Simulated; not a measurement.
# Au8Be8, r2SCAN: a self-consistent calculation at fixed positions

Program: an electronic-structure code (development build), plane waves with its own PAW datasets. The cell is a slab in vacuum. It was generated, and needn't be a real material.

## Input

Lengths are in Å, energies in eV and positions fractional. Keys for the starting density, mixing and convergence are left out.

```yaml
crystal:
  lattice:
    - [4.665031, 0.0, 0.0]
    - [-0.325346, -4.648379, 0.0]
    - [0.0, 0.0, 19.261017]
  atoms:
    - { symbol: Au, position: [0.16256, 0.164003, 0.206814] }
    - { symbol: Au, position: [0.257585, 0.079992, 0.440029] }
    - { symbol: Au, position: [0.878832, 0.32774, 0.085252] }
    - { symbol: Au, position: [0.926615, 0.368622, 0.310806] }
    - { symbol: Au, position: [0.455451, 0.658387, 0.136406] }
    - { symbol: Au, position: [0.490734, 0.60449, 0.372906] }
    - { symbol: Au, position: [0.598589, 0.812017, 0.034905] }
    - { symbol: Au, position: [0.722978, 0.762451, 0.259094] }
    - { symbol: Be, position: [0.895297, 0.880004, 0.130695] }
    - { symbol: Be, position: [0.944126, 0.846171, 0.368541] }
    - { symbol: Be, position: [0.221995, 0.644343, 0.023819] }
    - { symbol: Be, position: [0.228699, 0.641314, 0.249442] }
    - { symbol: Be, position: [0.755953, 0.363886, 0.207102] }
    - { symbol: Be, position: [0.796365, 0.339795, 0.441298] }
    - { symbol: Be, position: [0.318356, 0.135764, 0.092653] }
    - { symbol: Be, position: [0.418924, 0.119833, 0.329031] }
kpoints:
  mp_grid: { grid: [4, 4, 1], shift: [0.0, 0.0, 0.0] }
magnetization:
  spin_polarized: false
scf:
  occupations: { method: cold, width: 0.2257 }
  lower_state_search: "off"
hamiltonian:
  pseudopotentials: { kind: paw }
  xc: r2scan
basis:
  ecutwfc: 500
```

## Result

- Free energy: -106044.4074 eV per cell, -6627.7755 eV per atom (its zero depends on the PAW datasets)
- Energy extrapolated to zero smearing: -106044.4040 eV per cell
- Valence electrons: 168
- k-points at the start of the run: 10
- Spin: not polarised

Electrons near each atom are the smooth valence density's integral over a sphere (radii in Å: Au 1.40, Be 1.31). The spheres may overlap, only waves up to 11 Å⁻¹ are summed, and the values aren't ionic charges.

| Atom | Electrons |
|---|---|
| Au 1 | 18.30 |
| Au 2 | 17.91 |
| Au 3 | 18.13 |
| Au 4 | 18.52 |
| Au 5 | 18.61 |
| Au 6 | 18.15 |
| Au 7 | 18.55 |
| Au 8 | 18.51 |
| Be 9 | 2.44 |
| Be 10 | 2.12 |
| Be 11 | 2.63 |
| Be 12 | 2.40 |
| Be 13 | 2.77 |
| Be 14 | 1.51 |
| Be 15 | 2.14 |
| Be 16 | 1.98 |

Long-wave Fourier components of the smooth valence density, as its integral over the cell times exp(-iG·r), in electrons:

| h k l | d, Å | Re | Im |
|---|---|---|---|
| 0 0 1 | 19.261 | 14.5 | -113 |
| 0 0 2 | 9.630 | -12.1 | -6.15 |
| 0 0 3 | 6.420 | 10.6 | -30.6 |
| 0 0 4 | 4.815 | -5.76 | -11.6 |
| 1 0 0 | 4.654 | -11.8 | 7.27 |
| 0 1 0 | 4.648 | -9.35 | 6.40 |
| 1 0 1 | 4.524 | 2.71 | 21.5 |
| 1 0 -1 | 4.524 | -10.3 | 19.7 |
| 0 1 1 | 4.519 | -2.01 | 24.2 |
| 0 1 -1 | 4.519 | -5.99 | -1.19 |
| 1 0 2 | 4.190 | -10.9 | -6.97 |
| 1 0 -2 | 4.190 | -23.2 | -5.51 |
| 0 1 2 | 4.186 | 14.1 | 1.05 |
| 0 1 -2 | 4.186 | 10.3 | 4.74 |

This state isn't known to be the ground state.
